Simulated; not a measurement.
# Au4Si2Mg2Se8, PBE: a self-consistent calculation at fixed positions

Program: an electronic-structure code (development build), plane waves with its own PAW datasets. The cell is a known structure type with other elements put in, then strained and with its atoms displaced. It was generated, and needn't be a real material.

## Input

Lengths are in Å, energies in eV and positions fractional. Keys for the starting density, mixing and convergence are left out.

```yaml
crystal:
  lattice:
    - [8.107775, -0.000881, -0.00231]
    - [-0.000751, 6.919803, -0.000351]
    - [-0.001887, -0.000336, 6.631288]
  atoms:
    - { symbol: Au, position: [0.261843, 0.188037, 0.489529] }
    - { symbol: Au, position: [0.241913, 0.822882, 0.009062] }
    - { symbol: Au, position: [0.759875, 0.182359, 0.493509] }
    - { symbol: Au, position: [0.764786, 0.827778, 0.99725] }
    - { symbol: Si, position: [0.968876, 0.28997, 0.003829] }
    - { symbol: Si, position: [0.506064, 0.678181, 0.517004] }
    - { symbol: Mg, position: [0.995023, 0.641104, 0.518309] }
    - { symbol: Mg, position: [0.501198, 0.357139, 0.989138] }
    - { symbol: Se, position: [0.222957, 0.190224, 0.121319] }
    - { symbol: Se, position: [0.287627, 0.798209, 0.623492] }
    - { symbol: Se, position: [0.78232, 0.155151, 0.084293] }
    - { symbol: Se, position: [0.725824, 0.871839, 0.622047] }
    - { symbol: Se, position: [0.001168, 0.306846, 0.644106] }
    - { symbol: Se, position: [0.500119, 0.680535, 0.139781] }
    - { symbol: Se, position: [0.005982, 0.624633, 0.126952] }
    - { symbol: Se, position: [0.49144, 0.363764, 0.607643] }
kpoints:
  mp_grid: { grid: [3, 3, 3], shift: [0.5, 0.5, 0.0] }
magnetization:
  spin_polarized: false
scf:
  occupations: { method: fermi_dirac }
  lower_state_search: "off"
hamiltonian:
  pseudopotentials: { kind: paw }
  xc: pbe
basis:
  ecutwfc: 420
```

## Result

- Free energy: -101470.8383 eV per cell, -6341.9274 eV per atom (its zero depends on the PAW datasets)
- Energy extrapolated to zero smearing: -101470.8360 eV per cell
- Valence electrons: 232
- k-points at the start of the run: 14
- Spin: not polarised

Electrons near each atom are the smooth valence density's integral over a sphere (radii in Å: Au 1.40, Si 1.40, Mg 1.40, Se 1.40). The spheres may overlap, only waves up to 11 Å⁻¹ are summed, and the values aren't ionic charges.

| Atom | Electrons |
|---|---|
| Au 1 | 18.00 |
| Au 2 | 17.95 |
| Au 3 | 18.07 |
| Au 4 | 18.04 |
| Si 5 | 4.32 |
| Si 6 | 3.80 |
| Mg 7 | 8.93 |
| Mg 8 | 8.98 |
| Se 9 | 15.22 |
| Se 10 | 15.31 |
| Se 11 | 15.70 |
| Se 12 | 15.32 |
| Se 13 | 15.35 |
| Se 14 | 15.21 |
| Se 15 | 15.17 |
| Se 16 | 15.36 |

Long-wave Fourier components of the smooth valence density, as its integral over the cell times exp(-iG·r), in electrons:

| h k l | d, Å | Re | Im |
|---|---|---|---|
| 1 0 0 | 8.108 | 2.06 | -0.31 |
| 0 1 0 | 6.920 | 12.6 | -3.54 |
| 0 0 1 | 6.631 | 1.45 | 1.19 |
| 1 -1 0 | 5.264 | 0.20 | 13.3 |
| 1 1 0 | 5.263 | 3.21 | 5.83 |
| 1 0 -1 | 5.135 | 5.55 | 5.70 |
| 1 0 1 | 5.132 | -2.56 | -1.72 |
| 0 1 -1 | 4.788 | 1.29 | 32.1 |
| 0 1 1 | 4.787 | 3.36 | 36.3 |
| 1 -1 -1 | 4.123 | 10.4 | 1.27 |
| 1 1 -1 | 4.123 | 10.1 | -5.65 |
| 1 -1 1 | 4.122 | 1.93 | -3.83 |
| 1 1 1 | 4.122 | 3.48 | 3.65 |
| 2 0 0 | 4.054 | -34.2 | 9.16 |

This state isn't known to be the ground state.
